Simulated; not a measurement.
# CoPd3I, a composed functional: a self-consistent calculation at fixed positions

Program: an electronic-structure code (development build), plane waves with its own PAW datasets. The cell is a known structure type with other elements put in, at an estimated volume. It was generated, and needn't be a real material.

## Input

Lengths are in Å, energies in eV and positions fractional. Keys for the starting density, mixing and convergence are left out.

```yaml
crystal:
  lattice:
    - [4.443411, 0.0, 0.0]
    - [0.0, 4.443411, 0.0]
    - [0.0, 0.0, 4.443411]
  atoms:
    - { symbol: Co, position: [0.5, 0.5, 0.5], spin: 3.0 }
    - { symbol: Pd, position: [0.0, 0.5, 0.5], spin: 1.0 }
    - { symbol: Pd, position: [0.5, 0.0, 0.5], spin: 1.0 }
    - { symbol: Pd, position: [0.5, 0.5, 0.0], spin: 1.0 }
    - { symbol: I, position: [0.0, 0.0, 0.0] }
kpoints:
  mp_grid: { grid: [2, 2, 2], shift: [0, 0, 0] }
magnetization:
  spin_polarized: true
scf:
  occupations: { method: fermi_dirac }
hamiltonian:
  pseudopotentials: { kind: paw }
  xc: { exchange: pbesol, correlation: pbesol, exx: { coeff: 0.054 } }
basis:
  ecutwfc: 420
```

## Result

The hybrid ran on the mesh above. Its free energy and density were then corrected to a 4×4×4 mesh, by adding the change that a PBEsol run showed between the two meshes.

- Free energy: -33262.0273 eV per cell, -6652.4055 eV per atom (its zero depends on the PAW datasets)
- Valence electrons: 88
- k-points at the start of the run: 4
- Spin: collinear
- Total spin moment of the cell: about 2.8 μB

Electrons near each atom are the smooth valence density's integral over a sphere (radii in Å: Co 1.39, Pd 1.40, I 1.40). The spheres may overlap, only waves up to 11 Å⁻¹ are summed, and the values aren't ionic charges. The spin moments are the program's own, from other spheres that don't overlap.

| Atom | Electrons | Spin moment, μB |
|---|---|---|
| Co 1 | 17.87 | 1.80 |
| Pd 2 | 17.38 | 0.22 |
| Pd 3 | 17.38 | 0.22 |
| Pd 4 | 17.38 | 0.22 |
| I 5 | 14.89 | -0.01 |

Long-wave Fourier components of the smooth valence density, as its integral over the cell times exp(-iG·r), in electrons:

| h k l | d, Å | Re | Im |
|---|---|---|---|
| 0 0 1 | 4.443 | -16.2 | 0.00 |
| 0 1 0 | 4.443 | -16.2 | 0.00 |
| 1 0 0 | 4.443 | -16.2 | 0.00 |
| 0 1 1 | 3.142 | 11.2 | 0.00 |
| 0 1 -1 | 3.142 | 11.2 | 0.00 |
| 1 0 1 | 3.142 | 11.2 | 0.00 |
| 1 0 -1 | 3.142 | 11.2 | 0.00 |
| 1 1 0 | 3.142 | 11.2 | 0.00 |
| 1 -1 0 | 3.142 | 11.2 | 0.00 |
| 1 1 1 | 2.565 | 27.5 | 0.00 |
| 1 1 -1 | 2.565 | 27.5 | 0.00 |
| 1 -1 1 | 2.565 | 27.5 | 0.00 |
| 1 -1 -1 | 2.565 | 27.5 | 0.00 |
| 0 0 2 | 2.222 | 43.5 | 0.00 |

This state isn't known to be the ground state.
